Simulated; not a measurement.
# Cl6Rb2Dy2, PBE: a self-consistent calculation at fixed positions

Program: an electronic-structure code (development build), plane waves with its own PAW datasets. The cell is a known structure type with other elements put in, then strained and with its atoms displaced. It was generated, and needn't be a real material.

## Input

Lengths are in Å, energies in eV and positions fractional. Keys for the starting density, mixing and convergence are left out.

```yaml
crystal:
  lattice:
    - [3.715163, 6.346165, -0.094372]
    - [-3.673914, 6.32235, 0.07999]
    - [-0.145462, -0.006927, 6.197922]
  atoms:
    - { symbol: Cl, position: [0.158183, 0.163317, 0.256879] }
    - { symbol: Cl, position: [0.865177, 0.307816, 0.752546] }
    - { symbol: Cl, position: [0.673737, 0.163017, 0.234887] }
    - { symbol: Cl, position: [0.845049, 0.824524, 0.73849] }
    - { symbol: Cl, position: [0.149366, 0.70431, 0.253305] }
    - { symbol: Cl, position: [0.327715, 0.838418, 0.759576] }
    - { symbol: Rb, position: [0.677308, 0.665748, 0.264536] }
    - { symbol: Rb, position: [0.349408, 0.332502, 0.764993] }
    - { symbol: Dy, position: [0.001879, 0.004725, 0.999309] }
    - { symbol: Dy, position: [0.999009, 0.001061, 0.513468] }
kpoints:
  mp_grid: { grid: [3, 3, 3], shift: [0.5, 0.5, 0.0] }
magnetization:
  spin_polarized: false
scf:
  occupations: { method: fermi_dirac }
  lower_state_search: "off"
hamiltonian:
  pseudopotentials: { kind: paw }
  xc: pbe
basis:
  ecutwfc: 420
```

## Result

- Free energy: -34234.5058 eV per cell, -3423.4506 eV per atom (its zero depends on the PAW datasets)
- Energy extrapolated to zero smearing: -34233.7412 eV per cell
- Valence electrons: 100
- k-points at the start of the run: 14
- Spin: not polarised

Electrons near each atom are the smooth valence density's integral over a sphere (radii in Å: Cl 1.28, Rb 1.40, Dy 1.40). The spheres may overlap, only waves up to 11 Å⁻¹ are summed, and the values aren't ionic charges.

| Atom | Electrons |
|---|---|
| Cl 1 | 6.32 |
| Cl 2 | 6.39 |
| Cl 3 | 6.30 |
| Cl 4 | 6.31 |
| Cl 5 | 6.38 |
| Cl 6 | 6.32 |
| Rb 7 | 7.42 |
| Rb 8 | 7.42 |
| Dy 9 | 18.34 |
| Dy 10 | 18.30 |

Long-wave Fourier components of the smooth valence density, as its integral over the cell times exp(-iG·r), in electrons:

| h k l | d, Å | Re | Im |
|---|---|---|---|
| 1 0 0 | 6.396 | 36.6 | 0.13 |
| 0 1 0 | 6.361 | 36.5 | -0.33 |
| 1 1 0 | 6.334 | 35.4 | -0.95 |
| 0 0 1 | 6.193 | 0.30 | 1.55 |
| 1 0 -1 | 4.545 | -3.41 | -2.03 |
| 0 1 1 | 4.527 | 2.44 | -1.03 |
| 1 1 -1 | 4.433 | 2.72 | -0.99 |
| 1 1 1 | 4.424 | -1.13 | 1.36 |
| 1 0 1 | 4.359 | 1.82 | -0.07 |
| 0 1 -1 | 4.352 | -2.02 | -2.59 |
| 1 -1 0 | 3.691 | 30.9 | -0.85 |
| 2 1 0 | 3.676 | 30.1 | -3.56 |
| 1 2 0 | 3.655 | 30.5 | -1.54 |
| 1 -1 -1 | 3.239 | 0.45 | -1.03 |

This state isn't known to be the ground state.
